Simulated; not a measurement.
# Os4Te8, r2SCAN: a self-consistent calculation at fixed positions

Program: an electronic-structure code (development build), plane waves with its own PAW datasets. The cell is a known structure type with other elements put in, at an estimated volume. It was generated, and needn't be a real material.

## Input

Lengths are in Å, energies in eV and positions fractional. Keys for the starting density, mixing and convergence are left out.

```yaml
crystal:
  lattice:
    - [6.288751, 0.0, 0.0]
    - [0.0, 6.288751, 0.0]
    - [0.0, 0.0, 6.288751]
  atoms:
    - { symbol: Os, position: [0.0, 0.0, 0.0] }
    - { symbol: Os, position: [0.5, 0.0, 0.5] }
    - { symbol: Os, position: [0.5, 0.5, 0.0] }
    - { symbol: Os, position: [0.0, 0.5, 0.5] }
    - { symbol: Te, position: [0.384, 0.384, 0.384] }
    - { symbol: Te, position: [0.116, 0.616, 0.884] }
    - { symbol: Te, position: [0.884, 0.116, 0.616] }
    - { symbol: Te, position: [0.616, 0.884, 0.116] }
    - { symbol: Te, position: [0.616, 0.616, 0.616] }
    - { symbol: Te, position: [0.884, 0.384, 0.116] }
    - { symbol: Te, position: [0.116, 0.884, 0.384] }
    - { symbol: Te, position: [0.384, 0.116, 0.884] }
kpoints:
  mp_grid: { grid: [3, 3, 3], shift: [0.0, 0.0, 0.0] }
magnetization:
  spin_polarized: false
scf:
  occupations: { method: fermi_dirac }
  lower_state_search: "off"
hamiltonian:
  pseudopotentials: { kind: paw }
  xc: r2scan
basis:
  ecutwfc: 500
```

## Result

- Free energy: -101548.6148 eV per cell, -8462.3846 eV per atom (its zero depends on the PAW datasets)
- Energy extrapolated to zero smearing: -101548.6136 eV per cell
- Valence electrons: 192
- k-points at the start of the run: 4
- Spin: not polarised

Electrons near each atom are the smooth valence density's integral over a sphere (radii in Å: Os 1.40, Te 1.40). The spheres may overlap, only waves up to 11 Å⁻¹ are summed, and the values aren't ionic charges.

| Atom | Electrons |
|---|---|
| Os 1 | 15.15 |
| Os 2 | 15.15 |
| Os 3 | 15.15 |
| Os 4 | 15.15 |
| Te 5 | 14.42 |
| Te 6 | 14.42 |
| Te 7 | 14.42 |
| Te 8 | 14.42 |
| Te 9 | 14.42 |
| Te 10 | 14.42 |
| Te 11 | 14.42 |
| Te 12 | 14.42 |

Long-wave Fourier components of the smooth valence density, as its integral over the cell times exp(-iG·r), in electrons:

| h k l | d, Å | Re | Im |
|---|---|---|---|
| 1 1 1 | 3.631 | 7.53 | 0.00 |
| 1 1 -1 | 3.631 | 7.53 | 0.00 |
| 1 -1 1 | 3.631 | 7.53 | 0.00 |
| 1 -1 -1 | 3.631 | 7.53 | 0.00 |
| 0 0 2 | 3.144 | 47.3 | 0.00 |
| 0 2 0 | 3.144 | 47.3 | 0.00 |
| 2 0 0 | 3.144 | 47.3 | 0.00 |
| 0 2 1 | 2.812 | 46.6 | 0.00 |
| 0 2 -1 | 2.812 | -46.6 | 0.00 |
| 1 0 2 | 2.812 | 46.6 | 0.00 |
| 1 0 -2 | 2.812 | -46.6 | 0.00 |
| 2 1 0 | 2.812 | 46.6 | 0.00 |
| 2 -1 0 | 2.812 | -46.6 | 0.00 |
| 1 1 2 | 2.567 | -31.9 | 0.00 |

This state isn't known to be the ground state.
